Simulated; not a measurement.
# Nb3Si6PbYS2, r2SCAN: a self-consistent calculation at fixed positions

Program: an electronic-structure code (development build), plane waves with its own PAW datasets. The cell is a stack of two films. It was generated, and needn't be a real material.

## Input

Lengths are in Å, energies in eV and positions fractional. Keys for the starting density, mixing and convergence are left out.

```yaml
crystal:
  lattice:
    - [7.767682, 0.044176, 0.053745]
    - [-1.181214, 4.324649, -0.097151]
    - [0.054431, -0.168514, 7.750575]
  atoms:
    - { symbol: Nb, position: [0.796569, 0.520306, 0.270124] }
    - { symbol: Nb, position: [0.153609, 0.457651, 0.18354] }
    - { symbol: Nb, position: [0.545128, 0.849821, 0.107952] }
    - { symbol: Si, position: [0.879096, 0.013702, 0.0817] }
    - { symbol: Si, position: [0.060611, 0.847682, 0.36671] }
    - { symbol: Si, position: [0.382405, 0.785006, 0.411718] }
    - { symbol: Si, position: [0.69283, 0.982493, 0.459084] }
    - { symbol: Si, position: [0.275879, 0.987384, 0.063385] }
    - { symbol: Si, position: [0.446609, 0.324835, 0.309467] }
    - { symbol: Pb, position: [0.22587, 0.237401, 0.880613] }
    - { symbol: "Y", position: [0.731385, 0.50622, 0.701902] }
    - { symbol: S, position: [0.009888, 0.184267, 0.57624] }
    - { symbol: S, position: [0.550589, 0.905916, 0.812823] }
kpoints:
  mp_grid: { grid: [3, 4, 3], shift: [0.0, 0.0, 0.0] }
magnetization:
  spin_polarized: false
scf:
  occupations: { method: fermi_dirac, width: 0.0184 }
  lower_state_search: "off"
hamiltonian:
  pseudopotentials: { kind: paw }
  xc: r2scan
basis:
  ecutwfc: 500
```

## Result

- Free energy: -35111.5488 eV per cell, -2700.8884 eV per atom (its zero depends on the PAW datasets)
- Energy extrapolated to zero smearing: -35111.5446 eV per cell
- Valence electrons: 100
- k-points at the start of the run: 19
- Spin: not polarised

Electrons near each atom are the smooth valence density's integral over a sphere (radii in Å: Nb 1.40, Si 1.40, Pb 1.40, Y 1.40, S 1.32). The spheres may overlap, only waves up to 11 Å⁻¹ are summed, and the values aren't ionic charges.

| Atom | Electrons |
|---|---|
| Nb 1 | 11.51 |
| Nb 2 | 11.71 |
| Nb 3 | 11.63 |
| Si 4 | 3.39 |
| Si 5 | 3.71 |
| Si 6 | 3.58 |
| Si 7 | 3.42 |
| Si 8 | 4.67 |
| Si 9 | 3.58 |
| Pb 10 | 12.59 |
| Y 11 | 8.77 |
| S 12 | 5.33 |
| S 13 | 5.52 |

Long-wave Fourier components of the smooth valence density, as its integral over the cell times exp(-iG·r), in electrons:

| h k l | d, Å | Re | Im |
|---|---|---|---|
| 0 0 1 | 7.745 | 12.5 | -15.7 |
| 1 0 0 | 7.505 | -2.01 | 0.72 |
| 1 0 1 | 5.396 | -6.31 | -16.0 |
| 1 0 -1 | 5.383 | -7.26 | -10.2 |
| 0 1 0 | 4.328 | -6.88 | -2.62 |
| 1 -1 0 | 4.254 | 3.25 | 7.90 |
| 0 0 2 | 3.873 | -14.5 | -5.01 |
| 0 1 -1 | 3.848 | -4.78 | -9.31 |
| 1 -1 1 | 3.798 | 6.37 | 20.5 |
| 2 0 0 | 3.752 | -11.8 | -11.8 |
| 0 1 1 | 3.712 | 14.3 | 7.32 |
| 1 -1 -1 | 3.663 | -1.63 | -0.76 |
| 1 0 2 | 3.445 | 5.51 | -8.17 |
| 1 0 -2 | 3.438 | -8.89 | -7.78 |

This state isn't known to be the ground state.
